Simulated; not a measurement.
# NiHf, a composed functional: a self-consistent calculation at fixed positions

Program: an electronic-structure code (development build), plane waves with its own PAW datasets. The cell is a known structure type with other elements put in, then strained and with its atoms displaced. It was generated, and needn't be a real material.

## Input

Lengths are in Å, energies in eV and positions fractional. Keys for the starting density, mixing and convergence are left out.

```yaml
crystal:
  lattice:
    - [3.066832, 0.006377, -0.0371]
    - [0.006377, 3.039952, -0.01547]
    - [-0.0371, -0.01547, 3.074389]
  atoms:
    - { symbol: Ni, position: [0.44126, 0.525932, 0.518907], spin: 2.0 }
    - { symbol: Hf, position: [0.972484, 0.00498, 0.981602] }
kpoints:
  mp_grid: { grid: [6, 6, 6], shift: [0, 0, 0] }
magnetization:
  spin_polarized: true
scf:
  occupations: { method: fermi_dirac, width: 0.0152 }
hamiltonian:
  pseudopotentials: { kind: paw }
  xc: { exchange: pbe, correlation: pbe, exx: { coeff: 0.216 } }
basis:
  ecutwfc: 420
```

## Result

- Free energy: -21557.9348 eV per cell, -10778.9674 eV per atom (its zero depends on the PAW datasets)
- Energy extrapolated to zero smearing: -21557.9348 eV per cell
- Valence electrons: 44
- k-points at the start of the run: 112
- Spin: collinear
- Total spin moment of the cell: about 0.1 μB

Electrons near each atom are the smooth valence density's integral over a sphere (radii in Å: Ni 1.38, Hf 1.40). The spheres may overlap, only waves up to 11 Å⁻¹ are summed, and the values aren't ionic charges. The spin moments are the program's own, from other spheres that don't overlap.

| Atom | Electrons | Spin moment, μB |
|---|---|---|
| Ni 1 | 18.19 | 0.07 |
| Hf 2 | 24.25 | 0.02 |

Long-wave Fourier components of the smooth valence density, as its integral over the cell times exp(-iG·r), in electrons:

| h k l | d, Å | Re | Im |
|---|---|---|---|
| 0 0 1 | 3.074 | 3.76 | 3.70 |
| 1 0 0 | 3.066 | 4.44 | -1.99 |
| 0 1 0 | 3.040 | 3.89 | 1.71 |
| 1 0 -1 | 2.197 | 23.4 | 6.07 |
| 0 1 -1 | 2.172 | 24.3 | -2.43 |
| 1 1 0 | 2.163 | 24.0 | 4.15 |
| 1 -1 0 | 2.154 | 22.5 | 8.32 |
| 0 1 1 | 2.151 | 23.7 | -2.00 |
| 1 0 1 | 2.145 | 23.3 | 6.47 |
| 1 1 -1 | 1.789 | 1.64 | -2.72 |
| 1 -1 -1 | 1.772 | 2.97 | -4.72 |
| 1 -1 1 | 1.756 | 1.31 | -0.47 |
| 1 1 1 | 1.749 | 0.73 | 1.80 |
| 0 0 2 | 1.537 | 15.8 | -0.03 |

This state isn't known to be the ground state.
